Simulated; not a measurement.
# Be2TiO3, HSE06: a self-consistent calculation at fixed positions

Program: an electronic-structure code (development build), plane waves with its own PAW datasets. The cell is a known structure type with other elements put in, then strained and with its atoms displaced. It was generated, and needn't be a real material.

## Input

Lengths are in Å, energies in eV and positions fractional. Keys for the starting density, mixing and convergence are left out.

```yaml
crystal:
  lattice:
    - [2.490523, 4.255803, -0.088514]
    - [-2.580468, 4.307733, -0.065601]
    - [-0.015407, -0.059832, 3.331428]
  atoms:
    - { symbol: Be, position: [0.338703, 0.340112, 0.502099], spin: 0.0 }
    - { symbol: Be, position: [0.672505, 0.657535, 0.466057], spin: 0.0 }
    - { symbol: Ti, position: [0.008864, 0.000263, 0.008093], spin: 1.0 }
    - { symbol: O, position: [0.505383, 0.491454, 0.99772], spin: 0.0 }
    - { symbol: O, position: [0.498551, 0.978287, 0.019406], spin: 0.0 }
    - { symbol: O, position: [0.004681, 0.501755, 0.980954], spin: 0.0 }
kpoints:
  mp_grid: { grid: [4, 4, 5], shift: [0, 0, 0] }
magnetization:
  spin_polarized: true
scf:
  occupations: { method: gaussian, width: 0.0279 }
hamiltonian:
  pseudopotentials: { kind: paw }
  xc: hse06
basis:
  ecutwfc: 420
```

## Result

- Free energy: -4382.7403 eV per cell, -730.4567 eV per atom (its zero depends on the PAW datasets)
- Energy extrapolated to zero smearing: -4382.7400 eV per cell
- Valence electrons: 34
- k-points at the start of the run: 42
- Spin: collinear
- Total spin moment of the cell: about 1.2 μB

Electrons near each atom are the smooth valence density's integral over a sphere (radii in Å: Be 1.31, Ti 1.40, O 0.95). The spheres may overlap, only waves up to 11 Å⁻¹ are summed, and the values aren't ionic charges. The spin moments are the program's own, from other spheres that don't overlap.

| Atom | Electrons | Spin moment, μB |
|---|---|---|
| Be 1 | 1.27 | 0.00 |
| Be 2 | 1.35 | 0.00 |
| Ti 3 | 10.29 | 0.93 |
| O 4 | 5.57 | 0.01 |
| O 5 | 5.56 | -0.03 |
| O 6 | 5.56 | 0.00 |

Long-wave Fourier components of the smooth valence density, as its integral over the cell times exp(-iG·r), in electrons:

| h k l | d, Å | Re | Im |
|---|---|---|---|
| 0 1 0 | 4.403 | 2.57 | 0.47 |
| 1 0 0 | 4.322 | 2.72 | -0.51 |
| 1 1 0 | 4.279 | 2.87 | -0.96 |
| 0 0 1 | 3.330 | 21.2 | -0.46 |
| 1 1 -1 | 2.675 | 2.77 | -0.50 |
| 1 0 -1 | 2.672 | 2.45 | -1.07 |
| 0 1 -1 | 2.669 | 2.36 | 1.74 |
| 0 1 1 | 2.643 | 2.57 | -1.01 |
| 1 0 1 | 2.605 | 2.47 | 0.28 |
| 1 1 1 | 2.583 | 2.33 | -0.93 |
| 1 -1 0 | 2.535 | 2.66 | -0.15 |
| 1 2 0 | 2.509 | 2.83 | -1.99 |
| 2 1 0 | 2.464 | 2.69 | 0.18 |
| 0 2 0 | 2.201 | 15.3 | 1.19 |

This state isn't known to be the ground state. A hybrid can settle in a wrong state on a partly filled d or f shell, so these values are doubtful.
